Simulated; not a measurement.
# Ag2Br2Ge, r2SCAN: a self-consistent calculation at fixed positions

Program: an electronic-structure code (development build), plane waves with its own PAW datasets. The cell is a known structure type with other elements put in, then strained and with its atoms displaced. It was generated, and needn't be a real material.

## Input

Lengths are in Å, energies in eV and positions fractional. Keys for the starting density, mixing and convergence are left out.

```yaml
crystal:
  lattice:
    - [3.546519, 0.065271, 0.051802]
    - [-1.716733, 2.913396, -0.087285]
    - [-1.6117, 0.754099, 9.570383]
  atoms:
    - { symbol: Ag, position: [0.187432, 0.765466, 0.647831] }
    - { symbol: Ag, position: [0.782671, 0.201323, 0.365337] }
    - { symbol: Br, position: [0.357952, 0.578522, 0.133322] }
    - { symbol: Br, position: [0.615066, 0.315506, 0.886522] }
    - { symbol: Ge, position: [0.976097, 0.968214, 0.995039] }
kpoints:
  mp_grid: { grid: [6, 6, 2], shift: [0.0, 0.5, 0.5] }
magnetization:
  spin_polarized: false
scf:
  occupations: { method: fermi_dirac }
  lower_state_search: "off"
hamiltonian:
  pseudopotentials: { kind: paw }
  xc: r2scan
basis:
  ecutwfc: 500
```

## Result

- Free energy: -25090.2551 eV per cell, -5018.0510 eV per atom (its zero depends on the PAW datasets)
- Energy extrapolated to zero smearing: -25090.2344 eV per cell
- Valence electrons: 66
- k-points at the start of the run: 36
- Spin: not polarised

Electrons near each atom are the smooth valence density's integral over a sphere (radii in Å: Ag 1.40, Br 1.40, Ge 1.40). The spheres may overlap, only waves up to 11 Å⁻¹ are summed, and the values aren't ionic charges.

| Atom | Electrons |
|---|---|
| Ag 1 | 17.86 |
| Ag 2 | 17.86 |
| Br 3 | 6.49 |
| Br 4 | 6.69 |
| Ge 5 | 13.90 |

Long-wave Fourier components of the smooth valence density, as its integral over the cell times exp(-iG·r), in electrons:

| h k l | d, Å | Re | Im |
|---|---|---|---|
| 0 0 1 | 9.607 | -0.58 | 0.79 |
| 0 0 2 | 4.804 | 5.56 | 1.18 |
| 0 0 3 | 3.202 | 29.0 | -1.20 |
| 1 0 0 | 3.073 | 13.2 | 1.82 |
| 1 0 -1 | 3.017 | -13.7 | -2.04 |
| 1 -1 -1 | 2.955 | 10.1 | 0.11 |
| 1 -1 0 | 2.951 | -12.7 | -0.18 |
| 0 1 0 | 2.940 | 10.8 | 1.22 |
| 0 1 1 | 2.860 | -12.3 | 0.85 |
| 1 0 1 | 2.844 | 17.6 | 2.27 |
| 0 1 -1 | 2.765 | 19.5 | 1.89 |
| 1 0 -2 | 2.717 | 32.5 | 5.09 |
| 1 -1 -2 | 2.713 | 19.6 | 0.66 |
| 1 -1 1 | 2.703 | 33.5 | -2.25 |

This state isn't known to be the ground state.
